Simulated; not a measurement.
# Tl2MnSnSe4, r2SCAN: a self-consistent calculation at fixed positions

Program: an electronic-structure code (development build), plane waves with its own PAW datasets. The cell is a known structure type with other elements put in, at an estimated volume. It was generated, and needn't be a real material.

## Input

Lengths are in Å, energies in eV and positions fractional. Keys for the starting density, mixing and convergence are left out.

```yaml
crystal:
  lattice:
    - [-4.087882, 4.087882, 3.438439]
    - [4.087882, -4.087882, 3.438439]
    - [4.087882, 4.087882, -3.438439]
  atoms:
    - { symbol: Tl, position: [0.5, 0.0, 0.5] }
    - { symbol: Tl, position: [0.0, 0.5, 0.5] }
    - { symbol: Mn, position: [0.5, 0.5, 0.0] }
    - { symbol: Sn, position: [0.0, 0.0, 0.0] }
    - { symbol: Se, position: [0.4262, 0.4262, 0.3588] }
    - { symbol: Se, position: [0.5738, 0.9326, 0.0] }
    - { symbol: Se, position: [0.0674, 0.0674, 0.6412] }
    - { symbol: Se, position: [0.9326, 0.5738, 0.0] }
kpoints:
  mp_grid: { grid: [4, 4, 3], shift: [0.5, 0.5, 0.0] }
magnetization:
  spin_polarized: false
scf:
  occupations: { method: fermi_dirac }
  lower_state_search: "off"
hamiltonian:
  pseudopotentials: { kind: paw }
  xc: r2scan
basis:
  ecutwfc: 500
```

## Result

- Free energy: -54772.6307 eV per cell, -6846.5788 eV per atom (its zero depends on the PAW datasets)
- Energy extrapolated to zero smearing: -54772.5222 eV per cell
- Valence electrons: 119
- k-points at the start of the run: 16
- Spin: not polarised

Electrons near each atom are the smooth valence density's integral over a sphere (radii in Å: Tl 1.40, Mn 1.40, Sn 1.40, Se 1.40). The spheres may overlap, only waves up to 11 Å⁻¹ are summed, and the values aren't ionic charges.

| Atom | Electrons |
|---|---|
| Tl 1 | 11.16 |
| Tl 2 | 11.16 |
| Mn 3 | 13.89 |
| Sn 4 | 12.11 |
| Se 5 | 14.91 |
| Se 6 | 14.91 |
| Se 7 | 14.91 |
| Se 8 | 14.91 |

Long-wave Fourier components of the smooth valence density, as its integral over the cell times exp(-iG·r), in electrons:

| h k l | d, Å | Re | Im |
|---|---|---|---|
| 0 0 1 | 5.781 | 14.1 | 0.00 |
| 1 -1 0 | 5.781 | 14.1 | 0.00 |
| 0 1 0 | 5.263 | -1.31 | 0.00 |
| 0 1 -1 | 5.263 | -1.31 | 0.00 |
| 1 0 0 | 5.263 | -1.31 | 0.00 |
| 1 0 -1 | 5.263 | -1.31 | 0.00 |
| 1 -1 1 | 4.088 | 7.60 | 0.00 |
| 1 -1 -1 | 4.088 | 7.60 | 0.00 |
| 1 1 -1 | 3.438 | -11.5 | -0.01 |
| 0 1 1 | 3.228 | -2.44 | 32.0 |
| 0 1 -2 | 3.228 | -2.44 | 32.0 |
| 1 0 1 | 3.228 | -2.44 | 32.0 |
| 1 0 -2 | 3.228 | -2.44 | 32.0 |
| 1 -2 0 | 3.228 | -2.45 | 32.0 |

This state isn't known to be the ground state.
